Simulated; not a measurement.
# Cu2F8Na4, PBE: a self-consistent calculation at fixed positions

Program: an electronic-structure code (development build), plane waves with its own PAW datasets. The cell is a slab in vacuum. It was generated, and needn't be a real material.

## Input

Lengths are in Å, energies in eV and positions fractional. Keys for the starting density, mixing and convergence are left out.

```yaml
crystal:
  lattice:
    - [10.401576, 0.0, 0.0]
    - [1.382191, 6.838573, 0.0]
    - [0.0, 0.0, 17.26478147]
  atoms:
    - { symbol: Cu, position: [0.023555, 0.062088, 0.4685663] }
    - { symbol: Cu, position: [0.523976, 0.561055, 0.46597301] }
    - { symbol: F, position: [0.596035, 0.859046, 0.50518153] }
    - { symbol: F, position: [0.114269, 0.996649, 0.55905692] }
    - { symbol: F, position: [0.529696, 0.51611, 0.57562186] }
    - { symbol: F, position: [0.00396, 0.39006, 0.52636494] }
    - { symbol: Na, position: [0.840025, 0.678133, 0.48382684] }
    - { symbol: Na, position: [0.357378, 0.051607, 0.5040864] }
    - { symbol: Na, position: [0.186034, 0.469222, 0.44498957] }
    - { symbol: Na, position: [0.686039, 0.083658, 0.42437814] }
    - { symbol: F, position: [0.855771, 0.027261, 0.51761861] }
    - { symbol: F, position: [0.338541, 0.69816, 0.47664919] }
    - { symbol: F, position: [0.262115, 0.362058, 0.57035003] }
    - { symbol: F, position: [0.707639, 0.423286, 0.46049038] }
kpoints:
  mp_grid: { grid: [2, 3, 1], shift: [0.0, 0.0, 0.0] }
magnetization:
  spin_polarized: false
scf:
  occupations: { method: fermi_dirac }
hamiltonian:
  pseudopotentials: { kind: paw }
  xc: pbe
basis:
  ecutwfc: 420
```

## Result

- Free energy: -25660.1814 eV per cell, -1832.8701 eV per atom (its zero depends on the PAW datasets)
- Energy extrapolated to zero smearing: -25659.9690 eV per cell
- Valence electrons: 130
- k-points at the start of the run: 4
- Spin: not polarised

Electrons near each atom are the smooth valence density's integral over a sphere (radii in Å: Cu 1.40, F 0.96, Na 1.40). The spheres may overlap, only waves up to 11 Å⁻¹ are summed, and the values aren't ionic charges.

| Atom | Electrons |
|---|---|
| Cu 1 | 18.41 |
| Cu 2 | 18.45 |
| F 3 | 6.62 |
| F 4 | 6.59 |
| F 5 | 6.54 |
| F 6 | 6.56 |
| Na 7 | 8.15 |
| Na 8 | 8.12 |
| Na 9 | 8.16 |
| Na 10 | 8.17 |
| F 11 | 6.61 |
| F 12 | 6.62 |
| F 13 | 6.52 |
| F 14 | 6.63 |

Long-wave Fourier components of the smooth valence density, as the integral over the cell of the density times exp(-iG·r), in electrons:

| h k l | d, Å | Re | Im |
|---|---|---|---|
| 0 0 1 | 17.265 | -124 | -6.35 |
| 1 0 0 | 10.195 | -2.87 | 0.42 |
| 1 0 1 | 8.779 | 8.22 | 0.42 |
| 1 0 -1 | 8.779 | -3.82 | -1.76 |
| 0 0 2 | 8.632 | 108 | 12.6 |
| 0 1 0 | 6.839 | -3.81 | -2.29 |
| 1 0 2 | 6.588 | -11.0 | -0.92 |
| 1 0 -2 | 6.588 | 10.1 | 3.66 |
| 0 1 1 | 6.358 | 4.35 | 0.91 |
| 0 1 -1 | 6.358 | 1.70 | 1.69 |
| 1 1 0 | 6.284 | 23.2 | -16.5 |
| 1 1 1 | 5.905 | -20.4 | 12.5 |
| 1 1 -1 | 5.905 | -23.2 | 21.3 |
| 0 0 3 | 5.755 | -84.6 | -18.4 |

This state isn't known to be the ground state.
